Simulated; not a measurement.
# Cu4Se8Y4, r2SCAN: a self-consistent calculation at fixed positions

Program: an electronic-structure code (development build), plane waves with its own PAW datasets. The cell is a known structure type with other elements put in, at an estimated volume. It was generated, and needn't be a real material.

## Input

Lengths are in Å, energies in eV and positions fractional. Keys for the starting density, mixing and convergence are left out.

```yaml
crystal:
  lattice:
    - [13.855284, 0.0, 0.0]
    - [0.0, 4.10025, 0.0]
    - [0.0, 0.0, 6.478913]
  atoms:
    - { symbol: Cu, position: [0.4465, 0.25, 0.3919] }
    - { symbol: Cu, position: [0.0535, 0.75, 0.8919] }
    - { symbol: Cu, position: [0.9465, 0.25, 0.1081] }
    - { symbol: Cu, position: [0.5535, 0.75, 0.6081] }
    - { symbol: Se, position: [0.4623, 0.25, 0.7597] }
    - { symbol: Se, position: [0.0377, 0.75, 0.2597] }
    - { symbol: Se, position: [0.9623, 0.25, 0.7403] }
    - { symbol: Se, position: [0.5377, 0.75, 0.2403] }
    - { symbol: "Y", position: [0.13488, 0.25, 0.4925] }
    - { symbol: "Y", position: [0.36512, 0.75, 0.9925] }
    - { symbol: "Y", position: [0.63488, 0.25, 0.0075] }
    - { symbol: "Y", position: [0.86512, 0.75, 0.5075] }
    - { symbol: Se, position: [0.2934, 0.25, 0.231] }
    - { symbol: Se, position: [0.2066, 0.75, 0.731] }
    - { symbol: Se, position: [0.7934, 0.25, 0.269] }
    - { symbol: Se, position: [0.7066, 0.75, 0.769] }
kpoints:
  mp_grid: { grid: [2, 5, 3], shift: [0.5, 0.5, 0.0] }
magnetization:
  spin_polarized: false
scf:
  occupations: { method: fermi_dirac, width: 0.023 }
  lower_state_search: "off"
hamiltonian:
  pseudopotentials: { kind: paw }
  xc: r2scan
basis:
  ecutwfc: 500
```

## Result

- Free energy: -85811.4123 eV per cell, -5363.2133 eV per atom (its zero depends on the PAW datasets)
- Energy extrapolated to zero smearing: -85811.4123 eV per cell
- Valence electrons: 248
- k-points at the start of the run: 6
- Spin: not polarised

Electrons near each atom are the smooth valence density's integral over a sphere (radii in Å: Cu 1.40, Se 1.40, Y 1.40). The spheres may overlap, only waves up to 11 Å⁻¹ are summed, and the values aren't ionic charges.

| Atom | Electrons |
|---|---|
| Cu 1 | 18.54 |
| Cu 2 | 18.54 |
| Cu 3 | 18.54 |
| Cu 4 | 18.54 |
| Se 5 | 15.27 |
| Se 6 | 15.27 |
| Se 7 | 15.27 |
| Se 8 | 15.27 |
| Y 9 | 8.82 |
| Y 10 | 8.82 |
| Y 11 | 8.82 |
| Y 12 | 8.82 |
| Se 13 | 15.26 |
| Se 14 | 15.26 |
| Se 15 | 15.26 |
| Se 16 | 15.26 |

Long-wave Fourier components of the smooth valence density, as the integral over the cell of the density times exp(-iG·r), in electrons:

| h k l | d, Å | Re | Im |
|---|---|---|---|
| 2 0 0 | 6.928 | 53.4 | 0.00 |
| 1 0 1 | 5.869 | 23.6 | 0.00 |
| 1 0 -1 | 5.869 | 23.6 | 0.00 |
| 2 0 1 | 4.732 | 28.4 | 0.00 |
| 2 0 -1 | 4.732 | -28.4 | 0.00 |
| 3 0 1 | 3.761 | 49.6 | 0.00 |
| 3 0 -1 | 3.761 | 49.6 | 0.00 |
| 2 1 0 | 3.529 | 61.4 | 0.00 |
| 2 -1 0 | 3.529 | -61.4 | 0.00 |
| 0 1 1 | 3.465 | -39.7 | 0.00 |
| 0 1 -1 | 3.465 | 39.7 | 0.00 |
| 4 0 0 | 3.464 | 40.2 | 0.00 |
| 1 1 1 | 3.361 | 27.1 | 0.00 |
| 1 1 -1 | 3.361 | 27.1 | 0.00 |

This state isn't known to be the ground state.
